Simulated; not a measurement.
# B2Ru3Tm, r2SCAN: a self-consistent calculation at fixed positions

Program: an electronic-structure code (development build), plane waves with its own PAW datasets. The cell is a known structure type with other elements put in, at an estimated volume. It was generated, and needn't be a real material.

## Input

Lengths are in Å, energies in eV and positions fractional. Keys for the starting density, mixing and convergence are left out.

```yaml
crystal:
  lattice:
    - [2.764582, 4.788396, 0.0]
    - [-2.764582, 4.788396, 0.0]
    - [0.0, 0.0, 3.051306]
  atoms:
    - { symbol: B, position: [0.3333, 0.3334, 0.0] }
    - { symbol: B, position: [0.6666, 0.6667, 0.0] }
    - { symbol: Ru, position: [0.5, 0.5, 0.5] }
    - { symbol: Ru, position: [0.5, 0.0, 0.5] }
    - { symbol: Ru, position: [0.0, 0.5, 0.5] }
    - { symbol: Tm, position: [0.0, 0.0, 0.0] }
kpoints:
  mp_grid: { grid: [4, 4, 6], shift: [0.0, 0.0, 0.5] }
magnetization:
  spin_polarized: false
scf:
  occupations: { method: fermi_dirac }
  lower_state_search: standard
hamiltonian:
  pseudopotentials: { kind: paw }
  xc: r2scan
basis:
  ecutwfc: 500
```

## Result

- Free energy: -30909.7593 eV per cell, -5151.6266 eV per atom (its zero depends on the PAW datasets)
- Energy extrapolated to zero smearing: -30909.5666 eV per cell
- Valence electrons: 77
- k-points at the start of the run: 21
- Spin: not polarised

Electrons near each atom are the smooth valence density's integral over a sphere (radii in Å: B 1.15, Ru 1.40, Tm 1.40). The spheres may overlap, only waves up to 11 Å⁻¹ are summed, and the values aren't ionic charges.

| Atom | Electrons |
|---|---|
| B 1 | 3.07 |
| B 2 | 3.07 |
| Ru 3 | 15.47 |
| Ru 4 | 15.47 |
| Ru 5 | 15.47 |
| Tm 6 | 20.88 |

Long-wave Fourier components of the smooth valence density, as its integral over the cell times exp(-iG·r), in electrons:

| h k l | d, Å | Re | Im |
|---|---|---|---|
| 0 1 0 | 4.788 | 4.14 | 0.00 |
| 1 0 0 | 4.788 | 4.14 | 0.00 |
| 1 1 0 | 4.788 | 4.14 | 0.00 |
| 0 0 1 | 3.051 | -10.7 | 0.00 |
| 1 -1 0 | 2.765 | 8.26 | 0.00 |
| 1 2 0 | 2.765 | 8.26 | 0.00 |
| 2 1 0 | 2.765 | 8.26 | 0.00 |
| 0 1 1 | 2.573 | 21.5 | 0.00 |
| 0 1 -1 | 2.573 | 21.5 | 0.00 |
| 1 0 1 | 2.573 | 21.5 | 0.00 |
| 1 0 -1 | 2.573 | 21.5 | 0.00 |
| 1 1 1 | 2.573 | 21.5 | 0.00 |
| 1 1 -1 | 2.573 | 21.5 | 0.00 |
| 0 2 0 | 2.394 | 35.1 | 0.00 |

This state isn't known to be the ground state.
